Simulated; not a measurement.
# SrPb2Al2, PBE: a self-consistent calculation at fixed positions

Program: an electronic-structure code (development build), plane waves with its own PAW datasets. The cell is a crystal's, with a point defect. It was generated, and needn't be a real material.

## Input

Lengths are in Å, energies in eV and positions fractional. Keys for the starting density, mixing and convergence are left out.

```yaml
crystal:
  lattice:
    - [0.019412, 4.268165, 0.019941]
    - [4.617311, 0.019412, 0.021811]
    - [2.291, 2.118773, -5.591861]
  atoms:
    - { symbol: Sr, position: [0.40042, 0.426575, 0.228343] }
    - { symbol: Pb, position: [0.613515, 0.633316, 0.749971] }
    - { symbol: Pb, position: [0.004147, 0.989316, 0.998048] }
    - { symbol: Al, position: [0.746944, 0.26803, 0.501043] }
    - { symbol: Al, position: [0.248714, 0.747551, 0.498768] }
kpoints:
  mp_grid: { grid: [5, 4, 3], shift: [0.5, 0.0, 0.5] }
magnetization:
  spin_polarized: false
scf:
  occupations: { method: fermi_dirac }
  lower_state_search: "off"
hamiltonian:
  pseudopotentials: { kind: paw }
  xc: pbe
basis:
  ecutwfc: 420
```

## Result

- Free energy: -28426.9006 eV per cell, -5685.3801 eV per atom (its zero depends on the PAW datasets)
- Energy extrapolated to zero smearing: -28426.8421 eV per cell
- Valence electrons: 44
- k-points at the start of the run: 31
- Spin: not polarised

Electrons near each atom are the smooth valence density's integral over a sphere (radii in Å: Sr 1.40, Pb 1.40, Al 1.40). The spheres may overlap, only waves up to 11 Å⁻¹ are summed, and the values aren't ionic charges.

| Atom | Electrons |
|---|---|
| Sr 1 | 8.55 |
| Pb 2 | 12.42 |
| Pb 3 | 12.02 |
| Al 4 | 2.21 |
| Al 5 | 2.28 |

Long-wave Fourier components of the smooth valence density, as its integral over the cell times exp(-iG·r), in electrons:

| h k l | d, Å | Re | Im |
|---|---|---|---|
| 0 0 1 | 5.612 | 8.65 | 3.83 |
| 0 1 0 | 4.284 | -2.79 | 5.19 |
| 0 1 1 | 4.256 | -0.94 | -0.49 |
| 1 0 0 | 4.001 | -2.73 | 2.35 |
| 1 0 1 | 3.977 | -0.99 | -2.85 |
| 1 1 1 | 3.148 | 19.1 | -1.05 |
| 1 -1 0 | 3.120 | 19.1 | 0.96 |
| 0 1 -1 | 2.921 | 14.1 | 1.04 |
| 0 1 2 | 2.893 | 15.1 | -1.74 |
| 1 0 -1 | 2.826 | 13.5 | 1.26 |
| 0 0 2 | 2.806 | -3.35 | -0.88 |
| 1 0 2 | 2.801 | 14.7 | -1.23 |
| 1 1 0 | 2.761 | 9.46 | -2.97 |
| 1 1 2 | 2.730 | 6.29 | 3.27 |

This state isn't known to be the ground state.
